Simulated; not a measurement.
# PbLi3, PBE: a self-consistent calculation at fixed positions

Program: an electronic-structure code (development build), plane waves with its own PAW datasets. The cell is a known structure type with other elements put in, then strained and with its atoms displaced. It was generated, and needn't be a real material.

## Input

Lengths are in Å, energies in eV and positions fractional. Keys for the starting density, mixing and convergence are left out.

```yaml
crystal:
  lattice:
    - [-0.022723, 2.956749, 3.186102]
    - [3.096605, -0.001328, 3.164707]
    - [3.124293, 2.963041, -0.029015]
  atoms:
    - { symbol: Pb, position: [0.469739, 0.508779, 0.468183] }
    - { symbol: Li, position: [0.985913, 0.023175, 0.026647] }
    - { symbol: Li, position: [0.183347, 0.266591, 0.268591] }
    - { symbol: Li, position: [0.706073, 0.723044, 0.823292] }
kpoints:
  mp_grid: { grid: [5, 5, 5], shift: [0.0, 0.0, 0.0] }
magnetization:
  spin_polarized: false
scf:
  occupations: { method: fermi_dirac }
  lower_state_search: "off"
hamiltonian:
  pseudopotentials: { kind: paw }
  xc: pbe
basis:
  ecutwfc: 420
```

## Result

- Free energy: -12520.9584 eV per cell, -3130.2396 eV per atom (its zero depends on the PAW datasets)
- Energy extrapolated to zero smearing: -12520.9405 eV per cell
- Valence electrons: 23
- k-points at the start of the run: 63
- Spin: not polarised

Electrons near each atom are the smooth valence density's integral over a sphere (radii in Å: Pb 1.40, Li 1.40). The spheres may overlap, only waves up to 11 Å⁻¹ are summed, and the values aren't ionic charges.

| Atom | Electrons |
|---|---|
| Pb 1 | 12.29 |
| Li 2 | 2.82 |
| Li 3 | 3.08 |
| Li 4 | 3.16 |

Long-wave Fourier components of the smooth valence density, as its integral over the cell times exp(-iG·r), in electrons:

| h k l | d, Å | Re | Im |
|---|---|---|---|
| 0 0 1 | 3.587 | -5.99 | -2.33 |
| 1 0 0 | 3.577 | -6.38 | -1.40 |
| 0 1 0 | 3.546 | -7.34 | 0.17 |
| 1 1 1 | 3.544 | -6.77 | -3.40 |
| 1 1 0 | 3.190 | 6.22 | -0.50 |
| 0 1 1 | 3.122 | 5.81 | 1.52 |
| 1 0 1 | 2.961 | 5.03 | 2.44 |
| 1 0 -1 | 2.249 | 9.10 | 2.18 |
| 1 2 1 | 2.213 | 9.35 | 1.20 |
| 0 1 -1 | 2.173 | 8.99 | -0.28 |
| 2 1 1 | 2.167 | 8.43 | 3.48 |
| 1 1 2 | 2.150 | 8.38 | 1.27 |
| 1 -1 0 | 2.146 | 8.94 | 2.43 |
| 1 1 -1 | 1.916 | -2.92 | 0.02 |

This state isn't known to be the ground state.
